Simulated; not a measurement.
# Na4Ni4O8, RPBE: a self-consistent calculation at fixed positions

Program: an electronic-structure code (development build), plane waves with its own PAW datasets. The cell is a crystal's, with a point defect. It was generated, and needn't be a real material.

## Input

Lengths are in Å, energies in eV and positions fractional. Keys for the starting density, mixing and convergence are left out.

```yaml
crystal:
  lattice:
    - [5.941079, 0.117597, 0.023264]
    - [-2.868697, 5.017836, 0.008549]
    - [2.956032, -1.613938, 5.164525]
  atoms:
    - { symbol: Na, position: [0.998927, 0.991416, 0.998311] }
    - { symbol: Ni, position: [0.996797, 0.487773, 0.99688], spin: 2.0 }
    - { symbol: Na, position: [0.507163, 0.006592, 0.000438] }
    - { symbol: Na, position: [0.506911, 0.508146, 0.006713] }
    - { symbol: O, position: [0.26414, 0.224051, 0.699856] }
    - { symbol: O, position: [0.269204, 0.737668, 0.697499] }
    - { symbol: O, position: [0.772271, 0.230826, 0.693767] }
    - { symbol: O, position: [0.754911, 0.715555, 0.702582] }
    - { symbol: O, position: [0.233543, 0.266403, 0.30641] }
    - { symbol: O, position: [0.236547, 0.768961, 0.305053] }
    - { symbol: O, position: [0.732829, 0.278572, 0.306882] }
    - { symbol: O, position: [0.725377, 0.761117, 0.303117] }
    - { symbol: Na, position: [0.998981, 0.997395, 0.501917] }
    - { symbol: Ni, position: [0.007487, 0.500457, 0.505952], spin: -2.0 }
    - { symbol: Ni, position: [0.500413, 0.98755, 0.495007], spin: 2.0 }
    - { symbol: Ni, position: [0.502109, 0.498155, 0.502447], spin: -2.0 }
kpoints:
  mp_grid: { grid: [4, 4, 4], shift: [0.0, 0.5, 0.0] }
magnetization:
  spin_polarized: true
scf:
  occupations: { method: fermi_dirac }
hamiltonian:
  pseudopotentials: { kind: paw }
  xc: rpbe
basis:
  ecutwfc: 420
```

## Result

- Free energy: -33881.9793 eV per cell, -2117.6237 eV per atom (its zero depends on the PAW datasets)
- Energy extrapolated to zero smearing: -33881.8885 eV per cell
- Valence electrons: 156
- k-points at the start of the run: 32
- Spin: collinear
- Total spin moment of the cell: about -0.1 μB

Electrons near each atom are the smooth valence density's integral over a sphere (radii in Å: Na 1.40, Ni 1.38, O 0.95). The spheres may overlap, only waves up to 11 Å⁻¹ are summed, and the values aren't ionic charges. The spin moments are the program's own, from other spheres that don't overlap.

| Atom | Electrons | Spin moment, μB |
|---|---|---|
| Na 1 | 8.59 | 0.00 |
| Ni 2 | 17.05 | 1.27 |
| Na 3 | 8.61 | 0.00 |
| Na 4 | 8.75 | 0.00 |
| O 5 | 5.62 | 0.05 |
| O 6 | 5.65 | -0.06 |
| O 7 | 5.64 | 0.04 |
| O 8 | 5.65 | 0.01 |
| O 9 | 5.64 | 0.01 |
| O 10 | 5.63 | 0.02 |
| O 11 | 5.63 | -0.02 |
| O 12 | 5.65 | 0.03 |
| Na 13 | 9.91 | 0.00 |
| Ni 14 | 18.24 | -0.40 |
| Ni 15 | 18.25 | -0.76 |
| Ni 16 | 18.28 | -0.17 |

Long-wave Fourier components of the smooth valence density, as its integral over the cell times exp(-iG·r), in electrons:

| h k l | d, Å | Re | Im |
|---|---|---|---|
| 0 0 1 | 5.159 | -30.8 | 0.66 |
| 1 0 0 | 4.927 | -0.53 | 0.56 |
| 0 1 0 | 4.832 | -16.6 | 0.53 |
| 1 -1 1 | 4.794 | 0.21 | -1.09 |
| 1 0 1 | 4.346 | 15.4 | 3.30 |
| 0 1 -1 | 4.229 | -0.33 | -0.82 |
| 1 -1 0 | 4.217 | -15.1 | 1.53 |
| 1 0 -1 | 3.092 | 13.9 | -0.28 |
| 0 1 1 | 3.088 | 0.10 | -2.05 |
| 1 -1 2 | 3.073 | -13.9 | 1.36 |
| 1 1 0 | 2.991 | -13.3 | -3.48 |
| 2 -1 1 | 2.969 | -0.33 | -1.92 |
| 1 -2 1 | 2.890 | 13.0 | -4.77 |
| 1 0 2 | 2.674 | 0.79 | 0.10 |

This state isn't known to be the ground state.
